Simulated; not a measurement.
# ClBi2O4Eu, PBE: a self-consistent calculation at fixed positions

Program: an electronic-structure code (development build), plane waves with its own PAW datasets. The cell is a known structure type with other elements put in, then strained and with its atoms displaced. It was generated, and needn't be a real material.

## Input

Lengths are in Å, energies in eV and positions fractional. Keys for the starting density, mixing and convergence are left out.

```yaml
crystal:
  lattice:
    - [3.957834, -0.02773, 0.001671]
    - [-0.02773, 3.964738, -0.000698]
    - [0.003964, -0.001656, 9.420971]
  atoms:
    - { symbol: Cl, position: [0.00777, 0.994588, 0.497435] }
    - { symbol: Bi, position: [0.489617, 0.495862, 0.724184] }
    - { symbol: Bi, position: [0.499512, 0.496539, 0.268866] }
    - { symbol: O, position: [0.501357, 0.005956, 0.854801] }
    - { symbol: O, position: [0.993119, 0.511313, 0.850666] }
    - { symbol: O, position: [0.499872, 0.99574, 0.150078] }
    - { symbol: O, position: [0.993102, 0.506975, 0.142977] }
    - { symbol: Eu, position: [0.002515, 0.008696, 0.004102] }
kpoints:
  mp_grid: { grid: [5, 5, 2], shift: [0.5, 0.5, 0.5] }
magnetization:
  spin_polarized: false
scf:
  occupations: { method: fermi_dirac }
  lower_state_search: "off"
hamiltonian:
  pseudopotentials: { kind: paw }
  xc: pbe
basis:
  ecutwfc: 420
```

## Result

- Free energy: -36907.4062 eV per cell, -4613.4258 eV per atom (its zero depends on the PAW datasets)
- Energy extrapolated to zero smearing: -36907.0475 eV per cell
- Valence electrons: 78
- k-points at the start of the run: 25
- Spin: not polarised

Electrons near each atom are the smooth valence density's integral over a sphere (radii in Å: Cl 1.28, Bi 1.40, O 0.95, Eu 1.40). The spheres may overlap, only waves up to 11 Å⁻¹ are summed, and the values aren't ionic charges.

| Atom | Electrons |
|---|---|
| Cl 1 | 6.15 |
| Bi 2 | 12.59 |
| Bi 3 | 12.63 |
| O 4 | 5.62 |
| O 5 | 5.62 |
| O 6 | 5.65 |
| O 7 | 5.65 |
| Eu 8 | 14.76 |

Long-wave Fourier components of the smooth valence density, as the integral over the cell of the density times exp(-iG·r), in electrons:

| h k l | d, Å | Re | Im |
|---|---|---|---|
| 0 0 1 | 9.421 | 19.5 | -0.54 |
| 0 0 2 | 4.710 | -8.72 | -1.41 |
| 0 1 0 | 3.964 | -3.10 | -0.41 |
| 1 0 0 | 3.958 | -3.09 | -0.61 |
| 0 1 -1 | 3.655 | 9.22 | 0.12 |
| 0 1 1 | 3.654 | 9.55 | -0.91 |
| 1 0 1 | 3.650 | 10.0 | 0.37 |
| 1 0 -1 | 3.648 | 9.01 | 0.50 |
| 0 0 3 | 3.140 | -4.41 | -0.63 |
| 0 1 -2 | 3.034 | 28.2 | -0.65 |
| 0 1 2 | 3.033 | 28.4 | 0.27 |
| 1 0 2 | 3.031 | 28.4 | 0.16 |
| 1 0 -2 | 3.029 | 28.8 | -0.02 |
| 1 -1 0 | 2.821 | 9.58 | -0.65 |

This state isn't known to be the ground state. Spin polarisation was switched off, and a magnetic state may lie much lower.
